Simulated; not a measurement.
# TmPd2Si2, PBE: a self-consistent calculation at fixed positions

Program: an electronic-structure code (development build), plane waves with its own PAW datasets. The cell matches entry 1538946 of the Crystallography Open Database, at 1.044 times its volume per atom.

## Input

Lengths are in Å, energies in eV and positions fractional. Keys for the starting density, mixing and convergence are left out.

```yaml
crystal:
  lattice:
    - [0.0, 4.157445, 0.0]
    - [4.157445, 0.0, 0.0]
    - [2.078723, 2.078723, -5.012674]
  atoms:
    - { symbol: Tm, position: [0.0, 0.0, 0.0] }
    - { symbol: Pd, position: [0.75, 0.25, 0.5] }
    - { symbol: Pd, position: [0.25, 0.75, 0.5] }
    - { symbol: Si, position: [0.375, 0.375, 0.25] }
    - { symbol: Si, position: [0.625, 0.625, 0.75] }
kpoints:
  mp_grid: { grid: [5, 5, 4], shift: [0.0, 0.0, 0.5] }
magnetization:
  spin_polarized: false
scf:
  occupations: { method: fermi_dirac }
  lower_state_search: "off"
hamiltonian:
  pseudopotentials: { kind: paw }
  xc: pbe
basis:
  ecutwfc: 420
```

## Result

- Free energy: -28132.9765 eV per cell, -5626.5953 eV per atom (its zero depends on the PAW datasets)
- Energy extrapolated to zero smearing: -28132.7607 eV per cell
- Valence electrons: 67
- k-points at the start of the run: 30
- Spin: not polarised

Electrons near each atom are the smooth valence density's integral over a sphere (radii in Å: Tm 1.40, Pd 1.40, Si 1.40). The spheres may overlap, only waves up to 11 Å⁻¹ are summed, and the values aren't ionic charges.

| Atom | Electrons |
|---|---|
| Tm 1 | 20.81 |
| Pd 2 | 17.59 |
| Pd 3 | 17.59 |
| Si 4 | 3.67 |
| Si 5 | 3.67 |

Long-wave Fourier components of the smooth valence density, as its integral over the cell times exp(-iG·r), in electrons:

| h k l | d, Å | Re | Im |
|---|---|---|---|
| 0 0 1 | 5.013 | -10.9 | 0.00 |
| 0 1 0 | 3.840 | 15.2 | 0.00 |
| 0 1 1 | 3.840 | 15.2 | 0.00 |
| 1 0 0 | 3.840 | 15.2 | 0.00 |
| 1 0 1 | 3.840 | 15.2 | 0.00 |
| 1 1 1 | 2.940 | -5.36 | 0.00 |
| 1 -1 0 | 2.940 | -5.36 | 0.00 |
| 0 1 -1 | 2.605 | 15.3 | 0.00 |
| 1 0 -1 | 2.605 | 15.3 | 0.00 |
| 0 1 2 | 2.605 | 15.3 | 0.00 |
| 1 0 2 | 2.605 | 15.3 | 0.00 |
| 1 -1 1 | 2.536 | 34.1 | 0.00 |
| 1 -1 -1 | 2.536 | 34.1 | 0.00 |
| 1 1 0 | 2.536 | 34.1 | 0.00 |

This state isn't known to be the ground state.
